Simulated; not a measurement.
# Cu2Ca2Ge2, a composed functional: a self-consistent calculation at fixed positions

Program: an electronic-structure code (development build), plane waves with its own PAW datasets. The cell is a known structure type with other elements put in, at an estimated volume. It was generated, and needn't be a real material.

## Input

Lengths are in Å, energies in eV and positions fractional. Keys for the starting density, mixing and convergence are left out.

```yaml
crystal:
  lattice:
    - [4.206083, 0.0, 0.0]
    - [0.0, 4.206083, 0.0]
    - [0.0, 0.0, 7.228894]
  atoms:
    - { symbol: Cu, position: [0.0, 0.0, 0.0], spin: 1.0 }
    - { symbol: Cu, position: [0.5, 0.5, 0.0], spin: 1.0 }
    - { symbol: Ca, position: [0.5, 0.0, 0.6616], spin: 0.0 }
    - { symbol: Ca, position: [0.0, 0.5, 0.3384], spin: 0.0 }
    - { symbol: Ge, position: [0.5, 0.0, 0.2197], spin: 0.0 }
    - { symbol: Ge, position: [0.0, 0.5, 0.7803], spin: 0.0 }
kpoints:
  mp_grid: { grid: [3, 3, 2], shift: [0, 0, 0] }
magnetization:
  spin_polarized: true
scf:
  occupations: { method: fermi_dirac }
hamiltonian:
  pseudopotentials: { kind: paw }
  xc:
    exchange: pbe
    correlation: pbe
    exx: { coeff: 0.397, omega: 0.107 }
basis:
  ecutwfc: 420
```

## Result

The hybrid ran on the mesh above. Its free energy and density were then corrected to a 4×4×3 mesh, by adding the change that a PBE run showed between the two meshes.

- Free energy: -25479.0648 eV per cell, -4246.5108 eV per atom (its zero depends on the PAW datasets)
- Valence electrons: 86
- k-points at the start of the run: 6
- Spin: collinear
- Total spin moment of the cell: about -0.3 μB

Electrons near each atom are the smooth valence density's integral over a sphere (radii in Å: Cu 1.40, Ca 1.40, Ge 1.40). The spheres may overlap, only waves up to 11 Å⁻¹ are summed, and the values aren't ionic charges. The spin moments are the program's own, from other spheres that don't overlap.

| Atom | Electrons | Spin moment, μB |
|---|---|---|
| Cu 1 | 18.54 | -0.02 |
| Cu 2 | 18.54 | -0.02 |
| Ca 3 | 8.38 | -0.01 |
| Ca 4 | 8.38 | -0.01 |
| Ge 5 | 12.98 | -0.06 |
| Ge 6 | 12.98 | -0.06 |

Long-wave Fourier components of the smooth valence density, as the integral over the cell of the density times exp(-iG·r), in electrons:

| h k l | d, Å | Re | Im |
|---|---|---|---|
| 0 0 1 | 7.229 | 31.9 | 0.00 |
| 0 1 1 | 3.635 | 0.00 | -10.1 |
| 0 1 -1 | 3.635 | 0.00 | 10.1 |
| 1 0 1 | 3.635 | 0.00 | 10.1 |
| 1 0 -1 | 3.635 | 0.00 | -10.1 |
| 0 0 2 | 3.614 | 5.84 | 0.00 |
| 1 1 0 | 2.974 | -1.08 | 0.00 |
| 1 -1 0 | 2.974 | -1.08 | 0.00 |
| 1 1 1 | 2.751 | 30.1 | 0.00 |
| 1 1 -1 | 2.751 | 30.1 | 0.00 |
| 1 -1 1 | 2.751 | 30.1 | 0.00 |
| 1 -1 -1 | 2.751 | 30.1 | 0.00 |
| 0 1 2 | 2.741 | 0.00 | -15.9 |
| 0 1 -2 | 2.741 | 0.00 | 15.9 |

This state isn't known to be the ground state. The atoms' spin moments are those before the correction to the finer mesh.
